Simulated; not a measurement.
# W4Mg4, r2SCAN: a self-consistent calculation at fixed positions

Program: an electronic-structure code (development build), plane waves with its own PAW datasets. The cell is a crystal's, with a point defect. It was generated, and needn't be a real material.

## Input

Lengths are in Å, energies in eV and positions fractional. Keys for the starting density, mixing and convergence are left out.

```yaml
crystal:
  lattice:
    - [8.968569, 0.06456, -0.282444]
    - [0.03904, 5.532798, 0.00394]
    - [-0.121307, 0.00362, 4.847477]
  atoms:
    - { symbol: W, position: [0.986018, 0.145103, 0.307251] }
    - { symbol: Mg, position: [0.518689, 0.212966, 0.231185] }
    - { symbol: W, position: [0.992698, 0.824143, 0.797547] }
    - { symbol: W, position: [0.536445, 0.827844, 0.811249] }
    - { symbol: Mg, position: [0.253567, 0.63694, 0.234855] }
    - { symbol: Mg, position: [0.745154, 0.700421, 0.294492] }
    - { symbol: Mg, position: [0.243595, 0.291738, 0.757361] }
    - { symbol: W, position: [0.77351, 0.315563, 0.816756] }
kpoints:
  mp_grid: { grid: [2, 3, 4], shift: [0.5, 0.0, 0.0] }
magnetization:
  spin_polarized: false
scf:
  occupations: { method: cold, width: 0.2723 }
  lower_state_search: "off"
hamiltonian:
  pseudopotentials: { kind: paw }
  xc: r2scan
basis:
  ecutwfc: 500
```

## Result

- Free energy: -49276.7677 eV per cell, -6159.5960 eV per atom (its zero depends on the PAW datasets)
- Energy extrapolated to zero smearing: -49276.7747 eV per cell
- Valence electrons: 96
- k-points at the start of the run: 12
- Spin: not polarised

Electrons near each atom are the smooth valence density's integral over a sphere (radii in Å: W 1.40, Mg 1.40). The spheres may overlap, only waves up to 11 Å⁻¹ are summed, and the values aren't ionic charges.

| Atom | Electrons |
|---|---|
| W 1 | 11.83 |
| Mg 2 | 8.70 |
| W 3 | 11.81 |
| W 4 | 11.80 |
| Mg 5 | 8.66 |
| Mg 6 | 8.74 |
| Mg 7 | 8.67 |
| W 8 | 11.75 |

Long-wave Fourier components of the smooth valence density, as its integral over the cell times exp(-iG·r), in electrons:

| h k l | d, Å | Re | Im |
|---|---|---|---|
| 1 0 0 | 8.958 | 5.60 | 9.15 |
| 0 1 0 | 5.532 | 4.37 | -1.14 |
| 0 0 1 | 4.841 | 7.68 | 3.38 |
| 1 1 0 | 4.737 | 2.94 | 0.98 |
| 1 -1 0 | 4.677 | 4.97 | 4.99 |
| 2 0 0 | 4.479 | 3.01 | -1.60 |
| 1 0 -1 | 4.363 | -2.63 | 0.20 |
| 1 0 1 | 4.162 | -6.26 | 2.78 |
| 0 1 1 | 3.647 | -1.29 | 4.51 |
| 0 1 -1 | 3.639 | 0.64 | -1.12 |
| 2 1 0 | 3.506 | 30.6 | 0.45 |
| 2 -1 0 | 3.457 | 22.5 | -3.96 |
| 1 1 -1 | 3.435 | -3.03 | 8.35 |
| 1 -1 -1 | 3.418 | -8.74 | -0.86 |

This state isn't known to be the ground state.
